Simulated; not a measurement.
# S2CuSc, PBE +U with spin-orbit coupling: a self-consistent calculation at fixed positions

Program: an electronic-structure code (development build), plane waves with its own PAW datasets. The cell is strained, with displaced atoms. It was generated, and needn't be a real material.

## Input

Lengths are in Å, energies in eV and positions fractional. Keys for the starting density, mixing and convergence are left out.

```yaml
crystal:
  lattice:
    - [1.923455, 3.353781, -0.003875]
    - [-1.872395, 3.324301, -0.016589]
    - [0.020768, -0.019298, 6.267065]
  atoms:
    - { symbol: S, position: [0.32745, 0.338974, 0.785772] }
    - { symbol: S, position: [0.665855, 0.677408, 0.260573] }
    - { symbol: Cu, position: [0.321792, 0.342592, 0.412364], spin: 1, spin_axis: [0.00331, -0.00308, 0.99999] }
    - { symbol: Sc, position: [0.99823, 0.001315, 0.99823] }
kpoints:
  mp_grid: { grid: [5, 6, 3], shift: [0.0, 0.0, 0.5] }
magnetization:
  noncollinear: true
  spin_orbit: true
scf:
  occupations: { method: fermi_dirac }
hamiltonian:
  pseudopotentials: { kind: paw_fr }
  xc: pbe
  hubbard:
    sites: [{ species: Cu, l: d, u_eff: 5.28 }]
    projectors: all-electron-ortho-atomic
basis:
  ecutwfc: 420
```

## Result

- Free energy: -10570.1552 eV per cell, -2642.5388 eV per atom (its zero depends on the PAW datasets)
- Energy extrapolated to zero smearing: -10570.1551 eV per cell
- Valence electrons: 42
- k-points at the start of the run: 90
- Spin: spinor wavefunctions, with every site's spin moment under 0.01 μB

Electrons near each atom are the smooth valence density's integral over a sphere (radii in Å: S 1.32, Cu 1.40, Sc 1.40). The spheres may overlap, only waves up to 11 Å⁻¹ are summed, and the values aren't ionic charges.

| Atom | Electrons |
|---|---|
| S 1 | 5.40 |
| S 2 | 5.42 |
| Cu 3 | 18.55 |
| Sc 4 | 9.42 |

Eigenvalues of the Hubbard occupation matrices (spin and orbital together):

- Cu 3 3d: 0.98 0.98 0.99 0.99 0.99 0.99 0.99 0.99 0.99 0.99

Long-wave Fourier components of the smooth valence density, as the integral over the cell of the density times exp(-iG·r), in electrons:

| h k l | d, Å | Re | Im |
|---|---|---|---|
| 0 0 1 | 6.267 | -5.02 | -9.23 |
| 1 1 0 | 3.339 | -4.35 | 13.2 |
| 1 0 0 | 3.322 | -2.91 | -13.7 |
| 0 1 0 | 3.278 | -4.61 | -12.5 |
| 0 0 2 | 3.133 | 7.87 | 15.0 |
| 1 1 -1 | 2.954 | 10.1 | -14.0 |
| 1 1 1 | 2.939 | 14.5 | -5.79 |
| 1 0 1 | 2.938 | 8.87 | 14.0 |
| 1 0 -1 | 2.932 | 13.7 | 6.99 |
| 0 1 -1 | 2.915 | 14.6 | 5.56 |
| 0 1 1 | 2.894 | 10.5 | 13.6 |
| 1 1 -2 | 2.292 | 13.4 | 11.0 |
| 1 0 2 | 2.283 | 14.2 | -10.3 |
| 1 1 2 | 2.278 | -6.86 | -1.06 |

This state isn't known to be the ground state.
